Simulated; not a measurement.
# NaCsS2, r2SCAN: a self-consistent calculation at fixed positions

Program: an electronic-structure code (development build), plane waves with its own PAW datasets. The cell is a known structure type with other elements put in, then strained and with its atoms displaced. It was generated, and needn't be a real material.

## Input

Lengths are in Å, energies in eV and positions fractional. Keys for the starting density, mixing and convergence are left out.

```yaml
crystal:
  lattice:
    - [2.190929, 3.805811, 0.0056]
    - [-2.188834, 3.804602, 0.011704]
    - [-0.011117, -2.519749, 7.489849]
  atoms:
    - { symbol: Na, position: [0.008852, 0.001452, 0.004934] }
    - { symbol: Cs, position: [0.500313, 0.497769, 0.488795] }
    - { symbol: S, position: [0.221547, 0.231888, 0.714784] }
    - { symbol: S, position: [0.752513, 0.757893, 0.270683] }
kpoints:
  mp_grid: { grid: [5, 5, 3], shift: [0.5, 0.0, 0.5] }
magnetization:
  spin_polarized: false
scf:
  occupations: { method: fermi_dirac }
  lower_state_search: "off"
hamiltonian:
  pseudopotentials: { kind: paw }
  xc: r2scan
basis:
  ecutwfc: 500
```

## Result

- Free energy: -8986.6512 eV per cell, -2246.6628 eV per atom (its zero depends on the PAW datasets)
- Energy extrapolated to zero smearing: -8986.5119 eV per cell
- Valence electrons: 30
- k-points at the start of the run: 38
- Spin: not polarised

Electrons near each atom are the smooth valence density's integral over a sphere (radii in Å: Na 1.40, Cs 1.40, S 1.32). The spheres may overlap, only waves up to 11 Å⁻¹ are summed, and the values aren't ionic charges.

| Atom | Electrons |
|---|---|
| Na 1 | 8.11 |
| Cs 2 | 6.74 |
| S 3 | 5.08 |
| S 4 | 5.12 |

Long-wave Fourier components of the smooth valence density, as its integral over the cell times exp(-iG·r), in electrons:

| h k l | d, Å | Re | Im |
|---|---|---|---|
| 0 0 1 | 7.495 | -0.90 | -0.86 |
| 1 1 -1 | 3.749 | 2.81 | -0.03 |
| 0 0 2 | 3.748 | 4.67 | -0.46 |
| 0 1 0 | 3.745 | 3.44 | -0.09 |
| 1 0 0 | 3.744 | 3.54 | -0.33 |
| 1 1 0 | 3.609 | 4.42 | -1.18 |
| 1 0 -1 | 3.598 | 4.29 | -0.71 |
| 0 1 -1 | 3.591 | 4.30 | 0.02 |
| 0 1 1 | 3.152 | 15.5 | 0.43 |
| 1 0 1 | 3.146 | 15.4 | 0.34 |
| 1 1 -2 | 3.144 | 15.5 | -0.30 |
| 1 1 1 | 2.911 | 5.45 | -0.58 |
| 1 0 -2 | 2.901 | 5.04 | 0.41 |
| 0 1 -2 | 2.894 | 5.10 | 0.61 |

This state isn't known to be the ground state.
